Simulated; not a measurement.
# AuB, r2SCAN: a self-consistent calculation at fixed positions

Program: an electronic-structure code (development build), plane waves with its own PAW datasets. The cell is a known structure type with other elements put in, at an estimated volume, with no exact symmetry. It was generated, and needn't be a real material.

## Input

Lengths are in Å, energies in eV and positions fractional. Keys for the starting density, mixing and convergence are left out.

```yaml
crystal:
  lattice:
    - [2.89208693, -0.00171563, -0.00151087]
    - [-0.00171563, 2.89299544, 2.584e-05]
    - [-0.00151087, 2.584e-05, 2.89564443]
  atoms:
    - { symbol: Au, position: [0.033104, 0.025797, 0.025547] }
    - { symbol: B, position: [0.489488, 0.468083, 0.454505] }
kpoints:
  mp_grid: { grid: [6, 6, 6], shift: [0.5, 0.0, 0.0] }
magnetization:
  spin_polarized: false
scf:
  occupations: { method: fermi_dirac, width: 0.0637 }
  lower_state_search: "off"
hamiltonian:
  pseudopotentials: { kind: paw }
  xc: r2scan
basis:
  ecutwfc: 500
```

## Result

- Free energy: -13317.2253 eV per cell, -6658.6126 eV per atom (its zero depends on the PAW datasets)
- Energy extrapolated to zero smearing: -13317.2205 eV per cell
- Valence electrons: 22
- k-points at the start of the run: 108
- Spin: not polarised

Electrons near each atom are the smooth valence density's integral over a sphere (radii in Å: Au 1.40, B 1.15). The spheres may overlap, only waves up to 11 Å⁻¹ are summed, and the values aren't ionic charges.

| Atom | Electrons |
|---|---|
| Au 1 | 18.09 |
| B 2 | 2.54 |

Long-wave Fourier components of the smooth valence density, as its integral over the cell times exp(-iG·r), in electrons:

| h k l | d, Å | Re | Im |
|---|---|---|---|
| 0 0 1 | 2.896 | 10.0 | -2.17 |
| 0 1 0 | 2.893 | 9.97 | -2.09 |
| 1 0 0 | 2.892 | 9.86 | -2.43 |
| 1 0 -1 | 2.047 | 7.75 | -0.44 |
| 0 1 1 | 2.047 | 7.32 | -2.16 |
| 0 1 -1 | 2.047 | 7.76 | -0.05 |
| 1 -1 0 | 2.046 | 7.75 | -0.39 |
| 1 0 1 | 2.045 | 7.22 | -2.53 |
| 1 1 0 | 2.044 | 7.22 | -2.57 |
| 1 -1 -1 | 1.672 | 4.81 | 0.61 |
| 1 -1 1 | 1.671 | 4.72 | -1.03 |
| 1 1 -1 | 1.671 | 4.71 | -1.02 |
| 1 1 1 | 1.669 | 4.19 | -2.53 |
| 0 0 2 | 1.448 | 3.22 | -1.06 |

This state isn't known to be the ground state.
